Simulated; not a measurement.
# Pt4Sn4Hf4, a composed functional: a self-consistent calculation at fixed positions

Program: an electronic-structure code (development build), plane waves with its own PAW datasets. The cell is disordered. It was generated, and needn't be a real material.

## Input

Lengths are in Å, energies in eV and positions fractional. Keys for the starting density, mixing and convergence are left out.

```yaml
crystal:
  lattice:
    - [6.729124, 2.124094, 0.083335]
    - [-0.178628, 6.406941, -0.708636]
    - [-0.307416, 0.63557, 6.477637]
  atoms:
    - { symbol: Pt, position: [0.311749, 0.884268, 0.301316] }
    - { symbol: Pt, position: [0.314296, 0.298645, 0.24146] }
    - { symbol: Pt, position: [0.967918, 0.192577, 0.243566] }
    - { symbol: Pt, position: [0.612732, 0.482153, 0.288828] }
    - { symbol: Sn, position: [0.352952, 0.610843, 0.972131] }
    - { symbol: Sn, position: [0.581177, 0.764101, 0.609242] }
    - { symbol: Sn, position: [0.048065, 0.966124, 0.879516] }
    - { symbol: Sn, position: [0.769394, 0.086256, 0.57153] }
    - { symbol: Hf, position: [0.368402, 0.177035, 0.802935] }
    - { symbol: Hf, position: [0.843809, 0.79108, 0.20638] }
    - { symbol: Hf, position: [0.146866, 0.610844, 0.571442] }
    - { symbol: Hf, position: [0.857033, 0.434078, 0.857101] }
kpoints:
  mp_grid: { grid: [3, 3, 3], shift: [0.0, 0.5, 0.0] }
magnetization:
  spin_polarized: false
scf:
  occupations: { method: fermi_dirac }
  lower_state_search: "off"
hamiltonian:
  pseudopotentials: { kind: paw }
  xc: { exchange: { b88: 0.53, rpw86: 0.47 }, correlation: lyp }
basis:
  ecutwfc: 420
```

## Result

- Free energy: -137531.6607 eV per cell, -11460.9717 eV per atom (its zero depends on the PAW datasets)
- Energy extrapolated to zero smearing: -137531.4754 eV per cell
- Valence electrons: 232
- k-points at the start of the run: 14
- Spin: not polarised

Electrons near each atom are the smooth valence density's integral over a sphere (radii in Å: Pt 1.40, Sn 1.40, Hf 1.40). The spheres may overlap, only waves up to 11 Å⁻¹ are summed, and the values aren't ionic charges.

| Atom | Electrons |
|---|---|
| Pt 1 | 16.97 |
| Pt 2 | 16.95 |
| Pt 3 | 17.00 |
| Pt 4 | 16.98 |
| Sn 5 | 12.44 |
| Sn 6 | 12.48 |
| Sn 7 | 12.57 |
| Sn 8 | 12.44 |
| Hf 9 | 23.81 |
| Hf 10 | 23.80 |
| Hf 11 | 23.85 |
| Hf 12 | 23.82 |

Long-wave Fourier components of the smooth valence density, as the integral over the cell of the density times exp(-iG·r), in electrons:

| h k l | d, Å | Re | Im |
|---|---|---|---|
| 1 0 0 | 6.792 | 12.4 | -9.49 |
| 0 0 1 | 6.516 | 0.43 | -11.3 |
| 0 1 0 | 6.206 | -12.1 | 1.95 |
| 1 1 0 | 5.363 | -3.52 | -0.95 |
| 1 0 -1 | 4.704 | -1.09 | 3.42 |
| 1 0 1 | 4.700 | 15.3 | 1.08 |
| 0 1 -1 | 4.517 | -14.3 | -11.7 |
| 0 1 1 | 4.471 | 9.53 | -22.4 |
| 1 1 -1 | 4.161 | 1.66 | -4.26 |
| 1 1 1 | 4.121 | -7.00 | -31.7 |
| 1 -1 0 | 4.065 | 9.82 | -10.7 |
| 1 -1 1 | 3.459 | 26.5 | -57.9 |
| 1 -1 -1 | 3.439 | 15.9 | 16.7 |
| 2 0 0 | 3.396 | -21.0 | 44.0 |

This state isn't known to be the ground state.
